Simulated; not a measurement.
# RhC15, r2SCAN: a self-consistent calculation at fixed positions

Program: an electronic-structure code (development build), plane waves with its own PAW datasets. The cell is a crystal's, with a point defect. It was generated, and needn't be a real material.

## Input

Lengths are in Å, energies in eV and positions fractional. Keys for the starting density, mixing and convergence are left out.

```yaml
crystal:
  lattice:
    - [0.0, 3.60559617, 3.60559617]
    - [3.60559617, 0.0, 3.60559617]
    - [3.60559617, 3.60559617, 0.0]
  atoms:
    - { symbol: Rh, position: [0.0, 0.0, 0.0], spin: 5.0 }
    - { symbol: C, position: [0.0, 0.0, 0.5] }
    - { symbol: C, position: [0.0, 0.5, 0.0] }
    - { symbol: C, position: [0.0, 0.5, 0.5] }
    - { symbol: C, position: [0.5, 0.0, 0.0] }
    - { symbol: C, position: [0.5, 0.0, 0.5] }
    - { symbol: C, position: [0.5, 0.5, 0.0] }
    - { symbol: C, position: [0.5, 0.5, 0.5] }
    - { symbol: C, position: [0.125, 0.125, 0.125] }
    - { symbol: C, position: [0.125, 0.125, 0.625] }
    - { symbol: C, position: [0.125, 0.625, 0.125] }
    - { symbol: C, position: [0.125, 0.625, 0.625] }
    - { symbol: C, position: [0.625, 0.125, 0.125] }
    - { symbol: C, position: [0.625, 0.125, 0.625] }
    - { symbol: C, position: [0.625, 0.625, 0.125] }
    - { symbol: C, position: [0.625, 0.625, 0.625] }
kpoints:
  mp_grid: { grid: [4, 4, 4], shift: [0.0, 0.0, 0.0] }
magnetization:
  spin_polarized: true
scf:
  occupations: { method: fermi_dirac, width: 0.0657 }
hamiltonian:
  pseudopotentials: { kind: paw }
  xc: r2scan
basis:
  ecutwfc: 500
```

## Result

- Free energy: -10169.9525 eV per cell, -635.6220 eV per atom (its zero depends on the PAW datasets)
- Energy extrapolated to zero smearing: -10169.9388 eV per cell
- Valence electrons: 77
- k-points at the start of the run: 8
- Spin: collinear, with every site's spin moment under 0.01 μB

Electrons near each atom are the smooth valence density's integral over a sphere (radii in Å: Rh 1.40, C 1.06). The spheres may overlap, only waves up to 11 Å⁻¹ are summed, and the values aren't ionic charges.

| Atom | Electrons |
|---|---|
| Rh 1 | 20.16 |
| C 2 | 4.65 |
| C 3 | 4.65 |
| C 4 | 4.65 |
| C 5 | 4.65 |
| C 6 | 4.65 |
| C 7 | 4.65 |
| C 8 | 4.62 |
| C 9 | 5.40 |
| C 10 | 5.40 |
| C 11 | 5.40 |
| C 12 | 4.63 |
| C 13 | 5.40 |
| C 14 | 4.63 |
| C 15 | 4.63 |
| C 16 | 4.63 |

Long-wave Fourier components of the smooth valence density, as its integral over the cell times exp(-iG·r), in electrons:

| h k l | d, Å | Re | Im |
|---|---|---|---|
| 0 0 1 | 4.163 | 10.3 | -0.07 |
| 0 1 0 | 4.163 | 10.3 | -0.07 |
| 1 0 0 | 4.163 | 10.3 | -0.07 |
| 1 1 1 | 4.163 | 10.3 | 0.07 |
| 0 1 1 | 3.606 | 9.50 | 0.00 |
| 1 0 1 | 3.606 | 9.50 | 0.00 |
| 1 1 0 | 3.606 | 9.50 | 0.00 |
| 0 1 -1 | 2.550 | 7.35 | 0.00 |
| 1 0 -1 | 2.550 | 7.35 | 0.00 |
| 1 1 2 | 2.550 | 7.35 | 0.00 |
| 1 2 1 | 2.550 | 7.35 | 0.00 |
| 1 -1 0 | 2.550 | 7.35 | 0.00 |
| 2 1 1 | 2.550 | 7.35 | 0.00 |
| 0 1 2 | 2.174 | 6.12 | -0.08 |

This state isn't known to be the ground state.
